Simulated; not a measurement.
# Hg2Cs2Sn2, r2SCAN +U: a self-consistent calculation at fixed positions

Program: an electronic-structure code (development build), plane waves with its own PAW datasets. The cell is a known structure type with other elements put in, at an estimated volume. It was generated, and needn't be a real material.

## Input

Lengths are in Å, energies in eV and positions fractional. Keys for the starting density, mixing and convergence are left out.

```yaml
crystal:
  lattice:
    - [5.060266, 0.0, 0.0]
    - [-2.530133, 4.382324, 0.0]
    - [0.0, 0.0, 10.11741]
  atoms:
    - { symbol: Hg, position: [0.3333, 0.6667, 0.25] }
    - { symbol: Hg, position: [0.6666, 0.3333, 0.75] }
    - { symbol: Cs, position: [0.0, 0.0, 0.0] }
    - { symbol: Cs, position: [0.0, 0.0, 0.5] }
    - { symbol: Sn, position: [0.3333, 0.6667, 0.75] }
    - { symbol: Sn, position: [0.6666, 0.3333, 0.25] }
kpoints:
  mp_grid: { grid: [4, 4, 2], shift: [0.0, 0.0, 0.0] }
magnetization:
  spin_polarized: false
scf:
  occupations: { method: fermi_dirac }
  lower_state_search: "off"
hamiltonian:
  pseudopotentials: { kind: paw }
  xc: r2scan
  hubbard:
    projectors: all-electron-ortho-atomic
    sites: [{ species: Hg, l: d, u_eff: 2.67 }]
basis:
  ecutwfc: 500
```

## Result

- Free energy: -51105.3066 eV per cell, -8517.5511 eV per atom (its zero depends on the PAW datasets)
- Energy extrapolated to zero smearing: -51105.1982 eV per cell
- Valence electrons: 86
- k-points at the start of the run: 14
- Spin: not polarised

Electrons near each atom are the smooth valence density's integral over a sphere (radii in Å: Hg 1.40, Cs 1.40, Sn 1.40). The spheres may overlap, only waves up to 11 Å⁻¹ are summed, and the values aren't ionic charges.

| Atom | Electrons |
|---|---|
| Hg 1 | 18.62 |
| Hg 2 | 18.62 |
| Cs 3 | 6.70 |
| Cs 4 | 6.70 |
| Sn 5 | 12.20 |
| Sn 6 | 12.20 |

Eigenvalues of the Hubbard occupation matrices (for one spin):

- Hg 1 5d: 0.99 0.99 0.99 1.00 1.00
- Hg 2 5d: 0.99 0.99 0.99 1.00 1.00

Long-wave Fourier components of the smooth valence density, as its integral over the cell times exp(-iG·r), in electrons:

| h k l | d, Å | Re | Im |
|---|---|---|---|
| 0 0 2 | 5.059 | -44.5 | 0.00 |
| 0 1 0 | 4.382 | -16.1 | 0.00 |
| 1 0 0 | 4.382 | -16.1 | -0.01 |
| 1 -1 0 | 4.382 | -16.1 | -0.01 |
| 0 1 1 | 4.021 | 8.88 | 0.00 |
| 0 1 -1 | 4.021 | -8.88 | 0.00 |
| 1 0 1 | 4.021 | -8.87 | 0.00 |
| 1 0 -1 | 4.021 | 8.87 | 0.00 |
| 1 -1 1 | 4.021 | 8.87 | 0.00 |
| 1 -1 -1 | 4.021 | -8.87 | 0.00 |
| 0 1 2 | 3.312 | 29.5 | 0.00 |
| 0 1 -2 | 3.312 | 29.5 | 0.00 |
| 1 0 2 | 3.312 | 29.5 | 0.01 |
| 1 0 -2 | 3.312 | 29.5 | 0.01 |

This state isn't known to be the ground state.
